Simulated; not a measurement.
# SeLi2, r2SCAN: a self-consistent calculation at fixed positions

Program: an electronic-structure code (development build), plane waves with its own PAW datasets. The cell is strained, with displaced atoms. It was generated, and needn't be a real material.

## Input

Lengths are in Å, energies in eV and positions fractional. Keys for the starting density, mixing and convergence are left out.

```yaml
crystal:
  lattice:
    - [0.026001, 2.962405, 3.002614]
    - [2.958592, 0.006988, 3.021626]
    - [2.939391, 2.962216, 0.026189]
  atoms:
    - { symbol: Se, position: [0.004739, 0.002988, 0.955942] }
    - { symbol: Li, position: [0.186411, 0.278618, 0.254901] }
    - { symbol: Li, position: [0.760653, 0.751352, 0.724791] }
kpoints:
  mp_grid: { grid: [5, 5, 5], shift: [0.0, 0.0, 0.5] }
magnetization:
  spin_polarized: false
scf:
  occupations: { method: gaussian, width: 0.0735 }
  lower_state_search: "off"
hamiltonian:
  pseudopotentials: { kind: paw }
  xc: r2scan
basis:
  ecutwfc: 500
```

## Result

- Free energy: -5892.5874 eV per cell, -1964.1958 eV per atom (its zero depends on the PAW datasets)
- Energy extrapolated to zero smearing: -5892.5874 eV per cell
- Valence electrons: 22
- k-points at the start of the run: 63
- Spin: not polarised

Electrons near each atom are the smooth valence density's integral over a sphere (radii in Å: Se 1.40, Li 1.40). The spheres may overlap, only waves up to 11 Å⁻¹ are summed, and the values aren't ionic charges.

| Atom | Electrons |
|---|---|
| Se 1 | 15.24 |
| Li 2 | 2.85 |
| Li 3 | 2.85 |

Long-wave Fourier components of the smooth valence density, as its integral over the cell times exp(-iG·r), in electrons:

| h k l | d, Å | Re | Im |
|---|---|---|---|
| 1 1 1 | 3.446 | 11.4 | 2.68 |
| 0 1 0 | 3.435 | 11.6 | -0.19 |
| 1 0 0 | 3.405 | 12.8 | -0.21 |
| 0 0 1 | 3.405 | 11.0 | 3.24 |
| 1 1 0 | 2.999 | 7.32 | -0.80 |
| 1 0 1 | 2.959 | 7.00 | 1.83 |
| 0 1 1 | 2.936 | 6.85 | 2.88 |
| 1 2 1 | 2.114 | 11.0 | 1.82 |
| 2 1 1 | 2.109 | 10.8 | 2.49 |
| 0 1 -1 | 2.104 | 10.8 | -2.84 |
| 1 1 2 | 2.086 | 10.0 | 4.49 |
| 1 0 -1 | 2.082 | 10.5 | -2.12 |
| 1 -1 0 | 2.082 | 10.9 | 0.67 |
| 2 2 1 | 1.812 | 7.37 | 1.34 |

This state isn't known to be the ground state.
